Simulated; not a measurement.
# Ca2H2Cl2, a composed functional: a self-consistent calculation at fixed positions

Program: an electronic-structure code (development build), plane waves with its own PAW datasets. The cell is a known structure type with other elements put in, at an estimated volume, with no exact symmetry. It was generated, and needn't be a real material.

## Input

Lengths are in Å, energies in eV and positions fractional. Keys for the starting density, mixing and convergence are left out.

```yaml
crystal:
  lattice:
    - [3.9657025, 0.00117423, -0.02027198]
    - [0.00117423, 3.91354692, -0.01397529]
    - [-0.03611652, -0.02489799, 7.05127667]
  atoms:
    - { symbol: Ca, position: [0.007146, 0.575625, 0.163151] }
    - { symbol: Ca, position: [0.512411, 0.075669, 0.855215] }
    - { symbol: H, position: [0.013939, 0.048545, 0.044984] }
    - { symbol: H, position: [0.520444, 0.512078, 0.042198] }
    - { symbol: Cl, position: [0.029603, 0.568283, 0.6858] }
    - { symbol: Cl, position: [0.483628, 0.941078, 0.344659] }
kpoints:
  mp_grid: { grid: [5, 5, 3], shift: [0.0, 0.0, 0.0] }
magnetization:
  spin_polarized: false
scf:
  occupations: { method: fermi_dirac }
  lower_state_search: "off"
hamiltonian:
  pseudopotentials: { kind: paw }
  xc:
    exchange: { pbe: { weight: 1.0, kappa: 0.671, mu: 0.2611 } }
    correlation: pbe
basis:
  ecutwfc: 420
```

## Result

- Free energy: -5863.7068 eV per cell, -977.2845 eV per atom (its zero depends on the PAW datasets)
- Energy extrapolated to zero smearing: -5863.7068 eV per cell
- Valence electrons: 36
- k-points at the start of the run: 38
- Spin: not polarised

Electrons near each atom are the smooth valence density's integral over a sphere (radii in Å: Ca 1.40, H 0.66, Cl 1.28). The spheres may overlap, only waves up to 11 Å⁻¹ are summed, and the values aren't ionic charges.

| Atom | Electrons |
|---|---|
| Ca 1 | 8.53 |
| Ca 2 | 8.37 |
| H 3 | 0.70 |
| H 4 | 0.70 |
| Cl 5 | 6.21 |
| Cl 6 | 6.24 |

Long-wave Fourier components of the smooth valence density, as its integral over the cell times exp(-iG·r), in electrons:

| h k l | d, Å | Re | Im |
|---|---|---|---|
| 0 0 1 | 7.051 | 5.77 | -0.60 |
| 1 0 0 | 3.966 | -0.04 | -1.13 |
| 0 1 0 | 3.913 | 0.05 | 3.52 |
| 0 0 2 | 3.525 | -7.45 | 0.48 |
| 1 0 -1 | 3.472 | 0.44 | 3.62 |
| 1 0 1 | 3.441 | -0.07 | -2.13 |
| 0 1 -1 | 3.432 | -4.55 | -4.27 |
| 0 1 1 | 3.412 | 4.02 | 0.26 |
| 1 1 0 | 2.786 | -12.9 | 5.30 |
| 1 -1 0 | 2.785 | -14.1 | -4.02 |
| 1 0 -2 | 2.648 | -1.33 | 14.7 |
| 0 1 -2 | 2.629 | -2.32 | -14.5 |
| 1 0 2 | 2.622 | -2.64 | -13.4 |
| 0 1 2 | 2.610 | 5.71 | 10.6 |

This state isn't known to be the ground state.
